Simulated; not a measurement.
# W2Ru6, PBE with spin-orbit coupling: a self-consistent calculation at fixed positions

Program: an electronic-structure code (development build), plane waves with its own PAW datasets. The cell is a known structure type with other elements put in, at an estimated volume. It was generated, and needn't be a real material.

## Input

Lengths are in Å, energies in eV and positions fractional. Keys for the starting density, mixing and convergence are left out.

```yaml
crystal:
  lattice:
    - [5.560733, 0.0, 0.0]
    - [-2.780367, 4.81574, 0.0]
    - [0.0, 0.0, 4.435942]
  atoms:
    - { symbol: W, position: [0.3333, 0.6667, 0.25] }
    - { symbol: W, position: [0.6666, 0.3333, 0.75] }
    - { symbol: Ru, position: [0.833, 0.666, 0.25] }
    - { symbol: Ru, position: [0.167, 0.833, 0.75] }
    - { symbol: Ru, position: [0.334, 0.167, 0.25] }
    - { symbol: Ru, position: [0.167, 0.334, 0.75] }
    - { symbol: Ru, position: [0.833, 0.167, 0.25] }
    - { symbol: Ru, position: [0.666, 0.833, 0.75] }
kpoints:
  mp_grid: { grid: [4, 4, 4], shift: [0.0, 0.0, 0.5] }
magnetization:
  noncollinear: true
  spin_orbit: true
scf:
  occupations: { method: methfessel_paxton, width: 0.0341 }
hamiltonian:
  pseudopotentials: { kind: paw_fr }
  xc: pbe
basis:
  ecutwfc: 420
```

## Result

- Free energy: -56100.8006 eV per cell, -7012.6001 eV per atom (its zero depends on the PAW datasets)
- Energy extrapolated to zero smearing: -56100.8003 eV per cell
- Valence electrons: 124
- k-points at the start of the run: 14
- Spin: spinor wavefunctions, with every site's spin moment under 0.01 μB

Electrons near each atom are the smooth valence density's integral over a sphere (radii in Å: W 1.40, Ru 1.40). The spheres may overlap, only waves up to 11 Å⁻¹ are summed, and the values aren't ionic charges.

| Atom | Electrons |
|---|---|
| W 1 | 12.49 |
| W 2 | 12.49 |
| Ru 3 | 15.31 |
| Ru 4 | 15.31 |
| Ru 5 | 15.31 |
| Ru 6 | 15.31 |
| Ru 7 | 15.31 |
| Ru 8 | 15.31 |

Long-wave Fourier components of the smooth valence density, as its integral over the cell times exp(-iG·r), in electrons:

| h k l | d, Å | Re | Im |
|---|---|---|---|
| 0 1 0 | 4.816 | 2.11 | 0.00 |
| 1 0 0 | 4.816 | 2.11 | 0.00 |
| 1 -1 0 | 4.816 | 2.11 | 0.00 |
| 0 1 1 | 3.263 | -4.21 | 0.00 |
| 0 1 -1 | 3.263 | 4.21 | 0.00 |
| 1 0 1 | 3.263 | 4.21 | 0.00 |
| 1 0 -1 | 3.263 | -4.21 | 0.00 |
| 1 -1 1 | 3.263 | -4.21 | 0.00 |
| 1 -1 -1 | 3.263 | 4.21 | 0.00 |
| 1 1 0 | 2.780 | -4.60 | 0.00 |
| 1 -2 0 | 2.780 | -4.60 | 0.00 |
| 2 -1 0 | 2.780 | -4.60 | 0.01 |
| 0 2 0 | 2.408 | -28.0 | 0.00 |
| 2 0 0 | 2.408 | -28.0 | 0.00 |

This state isn't known to be the ground state.
